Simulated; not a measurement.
# Bi2As2O8, PBEsol: a self-consistent calculation at fixed positions

Program: an electronic-structure code (development build), plane waves with its own PAW datasets. The cell is strained, with displaced atoms. It was generated, and needn't be a real material.

## Input

Lengths are in Å, energies in eV and positions fractional. Keys for the starting density, mixing and convergence are left out.

```yaml
crystal:
  lattice:
    - [-0.157163, 4.978363, 0.061449]
    - [5.136108, -0.157163, 0.103425]
    - [2.370371, 2.339837, -5.61123]
  atoms:
    - { symbol: Bi, position: [0.512409, 0.470104, 0.983817] }
    - { symbol: Bi, position: [0.279546, 0.767775, 0.496062] }
    - { symbol: As, position: [0.990915, 0.998236, 0.989234] }
    - { symbol: As, position: [0.713884, 0.235549, 0.501453] }
    - { symbol: O, position: [0.224973, 0.294753, 0.844707] }
    - { symbol: O, position: [0.020236, 0.185737, 0.330545] }
    - { symbol: O, position: [0.959679, 0.868463, 0.833915] }
    - { symbol: O, position: [0.638685, 0.474422, 0.341404] }
    - { symbol: O, position: [0.540243, 0.942414, 0.652888] }
    - { symbol: O, position: [0.723013, 0.107, 0.139235] }
    - { symbol: O, position: [0.820238, 0.346893, 0.664945] }
    - { symbol: O, position: [0.125712, 0.762954, 0.17327] }
kpoints:
  mp_grid: { grid: [4, 4, 3], shift: [0.0, 0.0, 0.0] }
magnetization:
  spin_polarized: false
scf:
  occupations: { method: fermi_dirac }
  lower_state_search: "off"
hamiltonian:
  pseudopotentials: { kind: paw }
  xc: pbesol
basis:
  ecutwfc: 420
```

## Result

- Free energy: -38585.4022 eV per cell, -3215.4502 eV per atom (its zero depends on the PAW datasets)
- Energy extrapolated to zero smearing: -38585.4022 eV per cell
- Valence electrons: 108
- k-points at the start of the run: 26
- Spin: not polarised

Electrons near each atom are the smooth valence density's integral over a sphere (radii in Å: Bi 1.40, As 1.40, O 0.95). The spheres may overlap, only waves up to 11 Å⁻¹ are summed, and the values aren't ionic charges.

| Atom | Electrons |
|---|---|
| Bi 1 | 12.54 |
| Bi 2 | 12.50 |
| As 3 | 18.48 |
| As 4 | 19.31 |
| O 5 | 5.88 |
| O 6 | 5.80 |
| O 7 | 6.22 |
| O 8 | 6.06 |
| O 9 | 6.07 |
| O 10 | 5.87 |
| O 11 | 5.92 |
| O 12 | 5.70 |

Long-wave Fourier components of the smooth valence density, as its integral over the cell times exp(-iG·r), in electrons:

| h k l | d, Å | Re | Im |
|---|---|---|---|
| 0 0 1 | 5.689 | 0.23 | 1.85 |
| 0 1 0 | 4.749 | 9.25 | -10.7 |
| 0 1 1 | 4.601 | 4.45 | 5.03 |
| 1 0 0 | 4.600 | 4.60 | 9.75 |
| 1 0 1 | 4.510 | 12.1 | -7.31 |
| 1 -1 0 | 3.686 | -2.40 | -1.74 |
| 1 1 1 | 3.461 | 0.20 | 2.33 |
| 0 1 -1 | 3.112 | 3.42 | 1.61 |
| 1 -1 1 | 3.108 | 37.0 | 0.99 |
| 1 -1 -1 | 3.078 | 39.4 | -4.22 |
| 1 0 -1 | 3.054 | 9.35 | -4.18 |
| 1 1 0 | 3.020 | 40.2 | 1.95 |
| 0 1 2 | 2.989 | 6.87 | -8.30 |
| 1 0 2 | 2.977 | 0.88 | 7.57 |

This state isn't known to be the ground state.
